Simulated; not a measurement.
# BrSnHGa, PBE: a self-consistent calculation at fixed positions

Program: an electronic-structure code (development build), plane waves with its own PAW datasets. The cell is a known structure type with other elements put in, at an estimated volume. It was generated, and needn't be a real material.

## Input

Lengths are in Å, energies in eV and positions fractional. Keys for the starting density, mixing and convergence are left out.

```yaml
crystal:
  lattice:
    - [4.47721, 0.0, 0.0]
    - [-2.238605, 3.877382, 0.0]
    - [0.0, 0.0, 5.184611]
  atoms:
    - { symbol: Br, position: [0.0, 0.0, 0.0] }
    - { symbol: Sn, position: [0.3333, 0.6667, 0.4521] }
    - { symbol: H, position: [0.6667, 0.3333, 0.9366] }
    - { symbol: Ga, position: [0.6667, 0.3333, 0.6006] }
kpoints:
  mp_grid: { grid: [5, 5, 4], shift: [0.0, 0.0, 0.0] }
magnetization:
  spin_polarized: false
scf:
  occupations: { method: tetrahedron }
  lower_state_search: "off"
hamiltonian:
  pseudopotentials: { kind: paw }
  xc: pbe
basis:
  ecutwfc: 420
```

## Result

- Free energy: -12605.1751 eV per cell, -3151.2938 eV per atom (its zero depends on the PAW datasets)
- Valence electrons: 35
- k-points at the start of the run: 33
- Spin: not polarised

Electrons near each atom are the smooth valence density's integral over a sphere (radii in Å: Br 1.40, Sn 1.40, H 0.66, Ga 1.40). The spheres may overlap, only waves up to 11 Å⁻¹ are summed, and the values aren't ionic charges.

| Atom | Electrons |
|---|---|
| Br 1 | 5.94 |
| Sn 2 | 12.10 |
| H 3 | 0.60 |
| Ga 4 | 12.02 |

Long-wave Fourier components of the smooth valence density, as its integral over the cell times exp(-iG·r), in electrons:

| h k l | d, Å | Re | Im |
|---|---|---|---|
| 0 0 1 | 5.185 | -13.7 | 3.64 |
| 0 1 0 | 3.877 | -6.21 | -1.19 |
| 1 0 0 | 3.877 | -6.21 | 1.19 |
| 1 -1 0 | 3.877 | -6.22 | -1.19 |
| 0 1 1 | 3.105 | 17.5 | -2.66 |
| 0 1 -1 | 3.105 | 3.33 | 0.65 |
| 1 0 1 | 3.105 | 3.33 | -0.65 |
| 1 0 -1 | 3.105 | 17.5 | 2.66 |
| 1 -1 1 | 3.105 | 17.5 | -2.66 |
| 1 -1 -1 | 3.105 | 3.34 | 0.65 |
| 0 0 2 | 2.592 | 11.0 | -3.34 |
| 1 1 0 | 2.239 | 15.2 | 0.00 |
| 2 -1 0 | 2.239 | 15.2 | 0.00 |
| 1 -2 0 | 2.239 | 15.2 | 0.00 |

This state isn't known to be the ground state.
